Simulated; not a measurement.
# Ba2CaMoO6, a composed functional: a self-consistent calculation at fixed positions

Program: an electronic-structure code (development build), plane waves with its own PAW datasets. The cell matches entry 1563078 of the Crystallography Open Database, at 0.992 times its volume per atom.

## Input

Lengths are in Å, energies in eV and positions fractional. Keys for the starting density, mixing and convergence are left out.

```yaml
crystal:
  lattice:
    - [0.0, 4.17854016, 4.17854016]
    - [4.17854016, 0.0, 4.17854016]
    - [4.17854016, 4.17854016, 0.0]
  atoms:
    - { symbol: Ba, position: [0.25, 0.25, 0.25] }
    - { symbol: Ba, position: [0.75, 0.75, 0.75] }
    - { symbol: Ca, position: [0.0, 0.0, 0.0] }
    - { symbol: Mo, position: [0.5, 0.5, 0.5] }
    - { symbol: O, position: [0.72814, 0.27186, 0.27186] }
    - { symbol: O, position: [0.27186, 0.72814, 0.27186] }
    - { symbol: O, position: [0.27186, 0.72814, 0.72814] }
    - { symbol: O, position: [0.72814, 0.27186, 0.72814] }
    - { symbol: O, position: [0.27186, 0.27186, 0.72814] }
    - { symbol: O, position: [0.72814, 0.72814, 0.27186] }
kpoints:
  mp_grid: { grid: [4, 4, 4], shift: [0.0, 0.0, 0.0] }
magnetization:
  spin_polarized: false
scf:
  occupations: { method: fermi_dirac }
  lower_state_search: "off"
hamiltonian:
  pseudopotentials: { kind: paw }
  xc: { exchange: r2scan, correlation: pbe }
basis:
  ecutwfc: 500
```

## Result

- Free energy: -22142.2416 eV per cell, -2214.2242 eV per atom (its zero depends on the PAW datasets)
- Energy extrapolated to zero smearing: -22142.2416 eV per cell
- Valence electrons: 80
- k-points at the start of the run: 8
- Spin: not polarised

Electrons near each atom are the smooth valence density's integral over a sphere (radii in Å: Ba 1.40, Ca 1.40, Mo 1.40, O 0.95). The spheres may overlap, only waves up to 11 Å⁻¹ are summed, and the values aren't ionic charges.

| Atom | Electrons |
|---|---|
| Ba 1 | 7.34 |
| Ba 2 | 7.34 |
| Ca 3 | 8.79 |
| Mo 4 | 13.84 |
| O 5 | 5.78 |
| O 6 | 5.78 |
| O 7 | 5.78 |
| O 8 | 5.78 |
| O 9 | 5.78 |
| O 10 | 5.78 |

Long-wave Fourier components of the smooth valence density, as its integral over the cell times exp(-iG·r), in electrons:

| h k l | d, Å | Re | Im |
|---|---|---|---|
| 0 0 1 | 4.825 | -7.38 | 0.00 |
| 0 1 0 | 4.825 | -7.38 | 0.00 |
| 1 0 0 | 4.825 | -7.38 | 0.00 |
| 1 1 1 | 4.825 | -7.38 | 0.00 |
| 0 1 1 | 4.178 | 16.9 | 0.00 |
| 1 0 1 | 4.178 | 16.9 | 0.00 |
| 1 1 0 | 4.178 | 16.9 | 0.00 |
| 1 2 1 | 2.955 | 11.1 | 0.00 |
| 2 1 1 | 2.955 | 11.1 | 0.00 |
| 0 1 -1 | 2.955 | 11.1 | 0.00 |
| 1 0 -1 | 2.955 | 11.1 | 0.00 |
| 1 1 2 | 2.955 | 11.1 | 0.00 |
| 1 -1 0 | 2.955 | 11.1 | 0.00 |
| 0 1 2 | 2.520 | -0.23 | 0.00 |

This state isn't known to be the ground state.
